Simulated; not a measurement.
# Tm2Pt4, PBE: a self-consistent calculation at fixed positions

Program: an electronic-structure code (development build), plane waves with its own PAW datasets. The cell matches entry 2310232 of the Crystallography Open Database, at 1.025 times its volume per atom.

## Input

Lengths are in Å, energies in eV and positions fractional. Keys for the starting density, mixing and convergence are left out.

```yaml
crystal:
  lattice:
    - [0.0, 3.8087, 3.8087]
    - [3.8087, 0.0, 3.8087]
    - [3.8087, 3.8087, 0.0]
  atoms:
    - { symbol: Tm, position: [0.0, 0.0, 0.0] }
    - { symbol: Tm, position: [0.25, 0.25, 0.25] }
    - { symbol: Pt, position: [0.625, 0.625, 0.625] }
    - { symbol: Pt, position: [0.125, 0.625, 0.625] }
    - { symbol: Pt, position: [0.625, 0.625, 0.125] }
    - { symbol: Pt, position: [0.625, 0.125, 0.625] }
kpoints:
  mp_grid: { grid: [4, 4, 4], shift: [0.0, 0.0, 0.0] }
magnetization:
  spin_polarized: false
scf:
  occupations: { method: fermi_dirac }
  lower_state_search: "off"
hamiltonian:
  pseudopotentials: { kind: paw }
  xc: pbe
basis:
  ecutwfc: 420
```

## Result

- Free energy: -75921.1623 eV per cell, -12653.5271 eV per atom (its zero depends on the PAW datasets)
- Energy extrapolated to zero smearing: -75920.7357 eV per cell
- Valence electrons: 118
- k-points at the start of the run: 8
- Spin: not polarised

Electrons near each atom are the smooth valence density's integral over a sphere (radii in Å: Tm 1.40, Pt 1.40). The spheres may overlap, only waves up to 11 Å⁻¹ are summed, and the values aren't ionic charges.

| Atom | Electrons |
|---|---|
| Tm 1 | 20.90 |
| Tm 2 | 20.90 |
| Pt 3 | 17.19 |
| Pt 4 | 17.19 |
| Pt 5 | 17.19 |
| Pt 6 | 17.19 |

Long-wave Fourier components of the smooth valence density, as its integral over the cell times exp(-iG·r), in electrons:

| h k l | d, Å | Re | Im |
|---|---|---|---|
| 0 0 1 | 4.398 | -1.16 | 1.16 |
| 0 1 0 | 4.398 | -1.16 | 1.16 |
| 1 0 0 | 4.398 | -1.16 | 1.16 |
| 1 1 1 | 4.398 | -1.16 | -1.16 |
| 0 1 -1 | 2.693 | 29.4 | 0.00 |
| 1 0 -1 | 2.693 | 29.4 | 0.00 |
| 1 1 2 | 2.693 | 29.4 | 0.00 |
| 1 2 1 | 2.693 | 29.4 | 0.00 |
| 1 -1 0 | 2.693 | 29.4 | 0.00 |
| 2 1 1 | 2.693 | 29.4 | 0.00 |
| 0 1 2 | 2.297 | 24.4 | 24.4 |
| 0 2 1 | 2.297 | 24.4 | 24.4 |
| 1 0 2 | 2.297 | 24.4 | 24.4 |
| 1 1 -1 | 2.297 | 24.4 | -24.4 |

This state isn't known to be the ground state.
